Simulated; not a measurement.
# Hf3C4Pd4, r2SCAN: a self-consistent calculation at fixed positions

Program: an electronic-structure code (development build), plane waves with its own PAW datasets. The cell is a crystal's, with a point defect. It was generated, and needn't be a real material.

## Input

Lengths are in Å, energies in eV and positions fractional. Keys for the starting density, mixing and convergence are left out.

```yaml
crystal:
  lattice:
    - [6.187703, 0.006675, -0.04938]
    - [0.003936, 3.733367, -0.016907]
    - [-0.056858, -0.033015, 7.211585]
  atoms:
    - { symbol: Hf, position: [0.050621, 0.239768, 0.171642] }
    - { symbol: Hf, position: [0.480386, 0.781082, 0.685362] }
    - { symbol: Hf, position: [0.513409, 0.255993, 0.319249] }
    - { symbol: C, position: [0.758711, 0.236385, 0.648089] }
    - { symbol: C, position: [0.757275, 0.755431, 0.139409] }
    - { symbol: C, position: [0.253544, 0.248296, 0.856121] }
    - { symbol: C, position: [0.245414, 0.777738, 0.387582] }
    - { symbol: Pd, position: [0.146355, 0.277892, 0.550314] }
    - { symbol: Pd, position: [0.350171, 0.702202, 0.057876] }
    - { symbol: Pd, position: [0.653853, 0.256581, 0.927583] }
    - { symbol: Pd, position: [0.854586, 0.735821, 0.449862] }
kpoints:
  mp_grid: { grid: [3, 5, 3], shift: [0.5, 0.5, 0.5] }
magnetization:
  spin_polarized: false
scf:
  occupations: { method: fermi_dirac, width: 0.0347 }
  lower_state_search: "off"
hamiltonian:
  pseudopotentials: { kind: paw }
  xc: r2scan
basis:
  ecutwfc: 500
```

## Result

- Free energy: -76144.3611 eV per cell, -6922.2146 eV per atom (its zero depends on the PAW datasets)
- Energy extrapolated to zero smearing: -76144.3460 eV per cell
- Valence electrons: 166
- k-points at the start of the run: 23
- Spin: not polarised

Electrons near each atom are the smooth valence density's integral over a sphere (radii in Å: Hf 1.40, C 1.06, Pd 1.40). The spheres may overlap, only waves up to 11 Å⁻¹ are summed, and the values aren't ionic charges.

| Atom | Electrons |
|---|---|
| Hf 1 | 23.83 |
| Hf 2 | 23.89 |
| Hf 3 | 23.88 |
| C 4 | 3.45 |
| C 5 | 3.42 |
| C 6 | 3.39 |
| C 7 | 3.55 |
| Pd 8 | 17.49 |
| Pd 9 | 17.51 |
| Pd 10 | 17.45 |
| Pd 11 | 17.42 |

Long-wave Fourier components of the smooth valence density, as its integral over the cell times exp(-iG·r), in electrons:

| h k l | d, Å | Re | Im |
|---|---|---|---|
| 0 0 1 | 7.211 | -9.68 | -18.7 |
| 1 0 0 | 6.187 | -22.7 | -7.96 |
| 1 0 -1 | 4.733 | -2.05 | 16.4 |
| 1 0 1 | 4.659 | -9.75 | -21.3 |
| 0 1 0 | 3.733 | -2.88 | -20.3 |
| 0 0 2 | 3.605 | 1.36 | -13.5 |
| 0 1 -1 | 3.328 | 22.6 | -12.1 |
| 0 1 1 | 3.303 | -26.1 | -5.00 |
| 1 1 0 | 3.199 | -3.02 | -13.9 |
| 1 -1 0 | 3.194 | 0.55 | 18.6 |
| 1 0 -2 | 3.137 | 40.0 | 17.1 |
| 1 0 2 | 3.094 | -7.01 | -14.0 |
| 2 0 0 | 3.094 | 25.2 | -8.43 |
| 1 1 -1 | 2.942 | 13.6 | -7.94 |

This state isn't known to be the ground state.
